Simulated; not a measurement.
# S4Rb2Na2Bi2Zn2, a composed functional: a self-consistent calculation at fixed positions

Program: an electronic-structure code (development build), plane waves with its own PAW datasets. The cell is a stack of two films. It was generated, and needn't be a real material.

## Input

Lengths are in Å, energies in eV and positions fractional. Keys for the starting density, mixing and convergence are left out.

```yaml
crystal:
  lattice:
    - [7.725527, 0.000208, 0.022892]
    - [0.602917, 4.441124, 0.005462]
    - [0.035044, 0.00976, 11.835941]
  atoms:
    - { symbol: S, position: [0.233732, 0.144904, 0.018019] }
    - { symbol: S, position: [0.362899, 0.604968, 0.327614] }
    - { symbol: S, position: [0.763964, 0.940552, 0.199656] }
    - { symbol: S, position: [0.832047, 0.336362, 0.492236] }
    - { symbol: Rb, position: [0.470844, 0.535423, 0.116534] }
    - { symbol: Rb, position: [0.575864, 0.006657, 0.415492] }
    - { symbol: Na, position: [0.05094, 0.286678, 0.273753] }
    - { symbol: Na, position: [0.122751, 0.707097, 0.547571] }
    - { symbol: Bi, position: [0.99895, 0.427203, 0.724056] }
    - { symbol: Bi, position: [0.511089, 0.019406, 0.841768] }
    - { symbol: Zn, position: [0.606052, 0.505748, 0.732135] }
    - { symbol: Zn, position: [0.156369, 0.100095, 0.855812] }
kpoints:
  mp_grid: { grid: [3, 4, 2], shift: [0.0, 0.0, 0.0] }
magnetization:
  spin_polarized: false
scf:
  occupations: { method: methfessel_paxton, width: 0.0103 }
  lower_state_search: "off"
hamiltonian:
  pseudopotentials: { kind: paw }
  xc: { exchange: { rpbe: 0.2, b88: 0.8 }, correlation: vwn5 }
basis:
  ecutwfc: 420
```

## Result

- Free energy: -45126.0348 eV per cell, -3760.5029 eV per atom (its zero depends on the PAW datasets)
- Energy extrapolated to zero smearing: -45126.0348 eV per cell
- Valence electrons: 114
- k-points at the start of the run: 14
- Spin: not polarised

Electrons near each atom are the smooth valence density's integral over a sphere (radii in Å: S 1.32, Rb 1.40, Na 1.40, Bi 1.40, Zn 1.40). The spheres may overlap, only waves up to 11 Å⁻¹ are summed, and the values aren't ionic charges.

| Atom | Electrons |
|---|---|
| S 1 | 5.40 |
| S 2 | 5.26 |
| S 3 | 5.07 |
| S 4 | 5.12 |
| Rb 5 | 7.58 |
| Rb 6 | 7.58 |
| Na 7 | 8.13 |
| Na 8 | 8.26 |
| Bi 9 | 12.94 |
| Bi 10 | 12.87 |
| Zn 11 | 11.08 |
| Zn 12 | 11.74 |

Long-wave Fourier components of the smooth valence density, as its integral over the cell times exp(-iG·r), in electrons:

| h k l | d, Å | Re | Im |
|---|---|---|---|
| 0 0 1 | 11.836 | -0.22 | 19.1 |
| 1 0 0 | 7.655 | -2.99 | -6.93 |
| 1 0 1 | 6.444 | -10.5 | -7.27 |
| 1 0 -1 | 6.411 | -11.7 | -12.8 |
| 0 0 2 | 5.918 | -23.7 | 13.0 |
| 1 0 2 | 4.695 | 5.63 | -16.1 |
| 1 0 -2 | 4.669 | -8.55 | 1.60 |
| 0 1 0 | 4.441 | -3.55 | -13.3 |
| 0 1 1 | 4.160 | 17.8 | -11.5 |
| 0 1 -1 | 4.156 | 8.77 | -5.53 |
| 1 1 0 | 4.088 | -9.91 | -17.2 |
| 0 0 3 | 3.945 | -14.6 | -9.70 |
| 1 1 1 | 3.869 | 7.27 | -18.3 |
| 1 1 -1 | 3.858 | -19.3 | -1.00 |

This state isn't known to be the ground state.
